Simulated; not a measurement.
# Si2ThOs2, r2SCAN: a self-consistent calculation at fixed positions

Program: an electronic-structure code (development build), plane waves with its own PAW datasets. The cell is strained, with displaced atoms. It was generated, and needn't be a real material.

## Input

Lengths are in Å, energies in eV and positions fractional. Keys for the starting density, mixing and convergence are left out.

```yaml
crystal:
  lattice:
    - [-0.004878, 4.418895, -0.117758]
    - [4.254529, -0.004878, 0.009026]
    - [2.114259, 2.344871, -4.971525]
  atoms:
    - { symbol: Si, position: [0.343225, 0.426854, 0.252981] }
    - { symbol: Si, position: [0.653377, 0.577445, 0.743519] }
    - { symbol: Th, position: [0.957836, 0.997017, 0.977607] }
    - { symbol: Os, position: [0.706393, 0.238172, 0.544712] }
    - { symbol: Os, position: [0.207117, 0.70863, 0.526307] }
kpoints:
  mp_grid: { grid: [5, 5, 4], shift: [0.0, 0.0, 0.5] }
magnetization:
  spin_polarized: true
scf:
  occupations: { method: fermi_dirac }
hamiltonian:
  pseudopotentials: { kind: paw }
  xc: r2scan
basis:
  ecutwfc: 500
```

## Result

- Free energy: -37319.6650 eV per cell, -7463.9330 eV per atom (its zero depends on the PAW datasets)
- Energy extrapolated to zero smearing: -37319.6227 eV per cell
- Valence electrons: 52
- k-points at the start of the run: 50
- Spin: collinear, with every site's spin moment under 0.01 μB

Electrons near each atom are the smooth valence density's integral over a sphere (radii in Å: Si 1.40, Th 1.40, Os 1.40). The spheres may overlap, only waves up to 11 Å⁻¹ are summed, and the values aren't ionic charges.

| Atom | Electrons |
|---|---|
| Si 1 | 3.78 |
| Si 2 | 4.49 |
| Th 3 | 8.52 |
| Os 4 | 15.12 |
| Os 5 | 15.19 |

Long-wave Fourier components of the smooth valence density, as its integral over the cell times exp(-iG·r), in electrons:

| h k l | d, Å | Re | Im |
|---|---|---|---|
| 0 0 1 | 4.912 | -17.8 | 6.83 |
| 1 0 1 | 4.111 | 1.07 | 2.39 |
| 1 0 0 | 3.946 | 3.55 | 1.56 |
| 0 1 0 | 3.910 | 0.37 | -0.22 |
| 0 1 1 | 3.898 | 7.68 | 0.74 |
| 1 -1 0 | 3.066 | -12.7 | -0.98 |
| 1 1 1 | 3.060 | -12.2 | -2.36 |
| 1 0 2 | 2.701 | 5.30 | 1.24 |
| 1 -1 1 | 2.650 | 19.0 | -0.79 |
| 1 1 2 | 2.639 | 17.5 | 1.40 |
| 0 1 -1 | 2.600 | 3.77 | -0.12 |
| 0 1 2 | 2.590 | 0.59 | 1.75 |
| 1 0 -1 | 2.564 | 4.38 | 0.73 |
| 1 1 0 | 2.558 | 16.2 | 7.10 |

This state isn't known to be the ground state.
